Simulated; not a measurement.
# Ti2Ag6S8, r2SCAN: a self-consistent calculation at fixed positions

Program: an electronic-structure code (development build), plane waves with its own PAW datasets. The cell is a known structure type with other elements put in, at an estimated volume. It was generated, and needn't be a real material.

## Input

Lengths are in Å, energies in eV and positions fractional. Keys for the starting density, mixing and convergence are left out.

```yaml
crystal:
  lattice:
    - [6.62177508, 0.0, 0.0]
    - [0.0, 7.6160671, 0.0]
    - [0.0, 0.0, 6.33476334]
  atoms:
    - { symbol: Ti, position: [0.82, 0.0, 0.0] }
    - { symbol: Ti, position: [0.18, 0.5, 0.5] }
    - { symbol: Ag, position: [0.165, 0.0, 0.5] }
    - { symbol: Ag, position: [0.835, 0.5, 0.0] }
    - { symbol: Ag, position: [0.333, 0.245, 0.99] }
    - { symbol: Ag, position: [0.667, 0.255, 0.49] }
    - { symbol: Ag, position: [0.667, 0.745, 0.49] }
    - { symbol: Ag, position: [0.333, 0.755, 0.99] }
    - { symbol: S, position: [0.83, 0.0, 0.36] }
    - { symbol: S, position: [0.17, 0.5, 0.86] }
    - { symbol: S, position: [0.14, 0.0, 0.875] }
    - { symbol: S, position: [0.86, 0.5, 0.375] }
    - { symbol: S, position: [0.33, 0.255, 0.367] }
    - { symbol: S, position: [0.67, 0.245, 0.867] }
    - { symbol: S, position: [0.67, 0.755, 0.867] }
    - { symbol: S, position: [0.33, 0.745, 0.367] }
kpoints:
  mp_grid: { grid: [3, 3, 3], shift: [0.0, 0.5, 0.5] }
magnetization:
  spin_polarized: false
scf:
  occupations: { method: methfessel_paxton, width: 0.0481 }
  lower_state_search: "off"
hamiltonian:
  pseudopotentials: { kind: paw }
  xc: r2scan
basis:
  ecutwfc: 500
```

## Result

- Free energy: -57886.2158 eV per cell, -3617.8885 eV per atom (its zero depends on the PAW datasets)
- Energy extrapolated to zero smearing: -57886.2162 eV per cell
- Valence electrons: 186
- k-points at the start of the run: 8
- Spin: not polarised

Electrons near each atom are the smooth valence density's integral over a sphere (radii in Å: Ti 1.40, Ag 1.40, S 1.32). The spheres may overlap, only waves up to 11 Å⁻¹ are summed, and the values aren't ionic charges.

| Atom | Electrons |
|---|---|
| Ti 1 | 11.22 |
| Ti 2 | 11.22 |
| Ag 3 | 18.30 |
| Ag 4 | 18.30 |
| Ag 5 | 18.32 |
| Ag 6 | 18.32 |
| Ag 7 | 18.32 |
| Ag 8 | 18.32 |
| S 9 | 5.61 |
| S 10 | 5.61 |
| S 11 | 5.60 |
| S 12 | 5.60 |
| S 13 | 5.60 |
| S 14 | 5.60 |
| S 15 | 5.60 |
| S 16 | 5.60 |

Long-wave Fourier components of the smooth valence density, as its integral over the cell times exp(-iG·r), in electrons:

| h k l | d, Å | Re | Im |
|---|---|---|---|
| 1 0 0 | 6.622 | -6.25 | 0.00 |
| 1 1 0 | 4.997 | 0.00 | -10.6 |
| 1 -1 0 | 4.997 | 0.00 | -10.6 |
| 0 1 1 | 4.870 | -9.95 | -0.03 |
| 0 1 -1 | 4.870 | -9.95 | 0.03 |
| 1 0 1 | 4.577 | 2.73 | -9.83 |
| 1 0 -1 | 4.577 | -2.73 | -9.83 |
| 1 1 1 | 3.923 | -7.62 | 0.33 |
| 1 1 -1 | 3.923 | -7.62 | -0.33 |
| 1 -1 1 | 3.923 | -7.62 | 0.33 |
| 1 -1 -1 | 3.923 | -7.62 | -0.33 |
| 0 2 0 | 3.808 | -12.0 | 0.00 |
| 2 0 0 | 3.311 | -61.0 | 0.00 |
| 1 2 0 | 3.301 | 59.8 | 0.00 |

This state isn't known to be the ground state.
